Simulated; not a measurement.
# Pd3Tl3Gd3, revPBE: a self-consistent calculation at fixed positions

Program: an electronic-structure code (development build), plane waves with its own PAW datasets. The cell is a known structure type with other elements put in, at an estimated volume. It was generated, and needn't be a real material.

## Input

Lengths are in Å, energies in eV and positions fractional. Keys for the starting density, mixing and convergence are left out.

```yaml
crystal:
  lattice:
    - [7.704434, 0.0, 0.0]
    - [-3.852217, 6.672239, 0.0]
    - [0.0, 0.0, 3.722479]
  atoms:
    - { symbol: Pd, position: [0.0, 0.0, 0.5] }
    - { symbol: Pd, position: [0.3333, 0.6667, 0.0] }
    - { symbol: Pd, position: [0.6667, 0.3333, 0.0] }
    - { symbol: Tl, position: [0.245, 0.0, 0.0] }
    - { symbol: Tl, position: [0.755, 0.755, 0.0] }
    - { symbol: Tl, position: [0.0, 0.245, 0.0] }
    - { symbol: Gd, position: [0.585, 0.0, 0.5] }
    - { symbol: Gd, position: [0.415, 0.415, 0.5] }
    - { symbol: Gd, position: [0.0, 0.585, 0.5] }
kpoints:
  mp_grid: { grid: [3, 3, 5], shift: [0.0, 0.0, 0.5] }
magnetization:
  spin_polarized: false
scf:
  occupations: { method: fermi_dirac }
  lower_state_search: "off"
hamiltonian:
  pseudopotentials: { kind: paw }
  xc: revpbe
basis:
  ecutwfc: 420
```

## Result

- Free energy: -83302.8405 eV per cell, -9255.8712 eV per atom (its zero depends on the PAW datasets)
- Energy extrapolated to zero smearing: -83301.5691 eV per cell
- Valence electrons: 147
- k-points at the start of the run: 12
- Spin: not polarised

Electrons near each atom are the smooth valence density's integral over a sphere (radii in Å: Pd 1.40, Tl 1.40, Gd 1.40). The spheres may overlap, only waves up to 11 Å⁻¹ are summed, and the values aren't ionic charges.

| Atom | Electrons |
|---|---|
| Pd 1 | 17.61 |
| Pd 2 | 17.37 |
| Pd 3 | 17.37 |
| Tl 4 | 11.52 |
| Tl 5 | 11.52 |
| Tl 6 | 11.52 |
| Gd 7 | 15.90 |
| Gd 8 | 15.90 |
| Gd 9 | 15.90 |

Long-wave Fourier components of the smooth valence density, as its integral over the cell times exp(-iG·r), in electrons:

| h k l | d, Å | Re | Im |
|---|---|---|---|
| 0 1 0 | 6.672 | 0.56 | 0.00 |
| 1 0 0 | 6.672 | 0.56 | 0.00 |
| 1 -1 0 | 6.672 | 0.54 | 0.00 |
| 1 1 0 | 3.852 | 17.4 | 7.09 |
| 1 -2 0 | 3.852 | 17.4 | 7.09 |
| 2 -1 0 | 3.852 | 17.4 | -7.09 |
| 0 0 1 | 3.723 | 1.82 | 0.00 |
| 0 2 0 | 3.336 | 14.8 | 0.00 |
| 2 0 0 | 3.336 | 14.8 | 0.00 |
| 2 -2 0 | 3.336 | 14.8 | 0.00 |
| 0 1 1 | 3.251 | -8.77 | 0.00 |
| 0 1 -1 | 3.251 | -8.77 | 0.00 |
| 1 0 1 | 3.251 | -8.77 | 0.00 |
| 1 0 -1 | 3.251 | -8.77 | 0.00 |

This state isn't known to be the ground state.
